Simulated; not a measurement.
# Nb4O11K4, PBE: a self-consistent calculation at fixed positions

Program: an electronic-structure code (development build), plane waves with its own PAW datasets. The cell is a crystal's, with a point defect. It was generated, and needn't be a real material.

## Input

Lengths are in Å, energies in eV and positions fractional. Keys for the starting density, mixing and convergence are left out.

```yaml
crystal:
  lattice:
    - [4.00271783, 4.00271783, 0.0]
    - [-4.00271783, 4.00271783, 0.0]
    - [0.0, 0.0, 8.00543567]
  atoms:
    - { symbol: Nb, position: [0.0, 0.0, 0.0] }
    - { symbol: Nb, position: [0.0, 0.0, 0.5] }
    - { symbol: Nb, position: [0.5, 0.5, 0.005514029], spin: 1.0 }
    - { symbol: Nb, position: [0.5, 0.5, 0.494485971], spin: 1.0 }
    - { symbol: O, position: [0.25, 0.75, 0.0] }
    - { symbol: O, position: [0.25, 0.75, 0.5] }
    - { symbol: O, position: [0.75, 0.25, 0.0] }
    - { symbol: O, position: [0.75, 0.25, 0.5] }
    - { symbol: O, position: [0.25, 0.25, 0.0] }
    - { symbol: O, position: [0.25, 0.25, 0.5] }
    - { symbol: O, position: [0.75, 0.75, 0.0] }
    - { symbol: O, position: [0.75, 0.75, 0.5] }
    - { symbol: O, position: [0.0, 0.0, 0.25] }
    - { symbol: O, position: [0.0, 0.0, 0.75] }
    - { symbol: O, position: [0.5, 0.5, 0.25] }
    - { symbol: K, position: [0.5, 0.0, 0.25] }
    - { symbol: K, position: [0.5, 0.0, 0.75] }
    - { symbol: K, position: [0.0, 0.5, 0.25] }
    - { symbol: K, position: [0.0, 0.5, 0.75] }
kpoints:
  mp_grid: { grid: [3, 3, 3], shift: [0.5, 0.5, 0.5] }
magnetization:
  spin_polarized: true
scf:
  occupations: { method: fermi_dirac }
hamiltonian:
  pseudopotentials: { kind: paw }
  xc: pbe
basis:
  ecutwfc: 420
```

## Result

- Free energy: -30619.6959 eV per cell, -1611.5629 eV per atom (its zero depends on the PAW datasets)
- Energy extrapolated to zero smearing: -30619.6265 eV per cell
- Valence electrons: 154
- k-points at the start of the run: 6
- Spin: collinear
- Total spin moment of the cell: about 1.0 μB

Electrons near each atom are the smooth valence density's integral over a sphere (radii in Å: Nb 1.40, O 0.95, K 1.40). The spheres may overlap, only waves up to 11 Å⁻¹ are summed, and the values aren't ionic charges. The spin moments are the program's own, from other spheres that don't overlap.

| Atom | Electrons | Spin moment, μB |
|---|---|---|
| Nb 1 | 11.96 | 0.02 |
| Nb 2 | 11.96 | 0.02 |
| Nb 3 | 11.83 | 0.09 |
| Nb 4 | 11.83 | 0.09 |
| O 5 | 5.74 | 0.00 |
| O 6 | 5.74 | 0.00 |
| O 7 | 5.74 | 0.00 |
| O 8 | 5.74 | 0.00 |
| O 9 | 5.74 | 0.00 |
| O 10 | 5.74 | 0.00 |
| O 11 | 5.74 | 0.00 |
| O 12 | 5.74 | 0.00 |
| O 13 | 5.74 | 0.00 |
| O 14 | 5.75 | 0.01 |
| O 15 | 5.75 | 0.03 |
| K 16 | 7.94 | 0.00 |
| K 17 | 7.93 | 0.01 |
| K 18 | 7.94 | 0.00 |
| K 19 | 7.93 | 0.01 |

Long-wave Fourier components of the smooth valence density, as its integral over the cell times exp(-iG·r), in electrons:

| h k l | d, Å | Re | Im |
|---|---|---|---|
| 0 0 1 | 8.005 | 0.00 | -6.63 |
| 0 1 0 | 5.661 | 5.67 | 0.00 |
| 1 0 0 | 5.661 | 5.67 | 0.00 |
| 0 1 1 | 4.622 | 0.00 | 6.06 |
| 0 1 -1 | 4.622 | 0.00 | -6.06 |
| 1 0 1 | 4.622 | 0.00 | 6.06 |
| 1 0 -1 | 4.622 | 0.00 | -6.06 |
| 0 0 2 | 4.003 | 34.8 | 0.00 |
| 1 1 0 | 4.003 | 24.4 | 0.00 |
| 1 -1 0 | 4.003 | 24.4 | 0.00 |
| 1 1 1 | 3.580 | 0.00 | -5.48 |
| 1 1 -1 | 3.580 | 0.00 | 5.48 |
| 1 -1 1 | 3.580 | 0.00 | -5.48 |
| 1 -1 -1 | 3.580 | 0.00 | 5.48 |

This state isn't known to be the ground state.
